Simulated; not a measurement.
# H6F2Be2, Hartree-Fock: a self-consistent calculation at fixed positions

Program: an electronic-structure code (development build), plane waves with its own PAW datasets. The cell is a known structure type with other elements put in, at an estimated volume. It was generated, and needn't be a real material.

## Input

Lengths are in Å, energies in eV and positions fractional. Keys for the starting density, mixing and convergence are left out.

```yaml
crystal:
  lattice:
    - [4.141903, 0.0, 0.0]
    - [0.0, 4.823701, 0.0]
    - [-1.966862, 0.0, 6.064184]
  atoms:
    - { symbol: H, position: [0.907, 0.25, 0.6392] }
    - { symbol: H, position: [0.093, 0.75, 0.3608] }
    - { symbol: F, position: [0.1822, 0.75, 0.769] }
    - { symbol: F, position: [0.8178, 0.25, 0.231] }
    - { symbol: H, position: [0.6969, 0.4513, 0.8276] }
    - { symbol: H, position: [0.3031, 0.9513, 0.1724] }
    - { symbol: H, position: [0.3031, 0.5487, 0.1724] }
    - { symbol: H, position: [0.6969, 0.0487, 0.8276] }
    - { symbol: Be, position: [0.761, 0.25, 0.7614] }
    - { symbol: Be, position: [0.239, 0.75, 0.2386] }
kpoints:
  mp_grid: { grid: [3, 3, 2], shift: [0, 0, 0] }
magnetization:
  spin_polarized: false
scf:
  occupations: { method: fermi_dirac }
hamiltonian:
  pseudopotentials: { kind: paw }
  xc: hf
basis:
  ecutwfc: 420
```

## Result

The hybrid ran on the mesh above. Its free energy and density were then corrected to a 5×4×3 mesh, by adding the change that a PBE run showed between the two meshes.

- Free energy: -1843.8264 eV per cell, -184.3826 eV per atom (its zero depends on the PAW datasets)
- Valence electrons: 24
- k-points at the start of the run: 8
- Spin: not polarised

Electrons near each atom are the smooth valence density's integral over a sphere (radii in Å: H 0.66, F 0.96, Be 1.31). The spheres may overlap, only waves up to 11 Å⁻¹ are summed, and the values aren't ionic charges.

| Atom | Electrons |
|---|---|
| H 1 | 0.86 |
| H 2 | 0.86 |
| F 3 | 6.66 |
| F 4 | 6.66 |
| H 5 | 0.50 |
| H 6 | 0.50 |
| H 7 | 0.50 |
| H 8 | 0.50 |
| Be 9 | 2.71 |
| Be 10 | 2.71 |

Long-wave Fourier components of the smooth valence density, as its integral over the cell times exp(-iG·r), in electrons:

| h k l | d, Å | Re | Im |
|---|---|---|---|
| 0 0 1 | 6.064 | 1.86 | 0.00 |
| 1 0 0 | 3.940 | 6.20 | 0.00 |
| 1 0 -1 | 3.899 | -8.00 | 0.00 |
| 0 1 1 | 3.775 | -8.51 | 0.00 |
| 0 1 -1 | 3.775 | 8.51 | 0.00 |
| 1 1 0 | 3.051 | 13.2 | 0.00 |
| 1 -1 0 | 3.051 | -13.2 | 0.00 |
| 1 1 -1 | 3.032 | 4.72 | 0.00 |
| 1 -1 -1 | 3.032 | -4.72 | 0.00 |
| 0 0 2 | 3.032 | -13.4 | 0.00 |
| 1 0 1 | 2.918 | 5.73 | 0.00 |
| 1 0 -2 | 2.868 | -6.18 | 0.00 |
| 0 1 2 | 2.567 | -3.17 | 0.00 |
| 0 1 -2 | 2.567 | 3.17 | 0.00 |

This state isn't known to be the ground state.
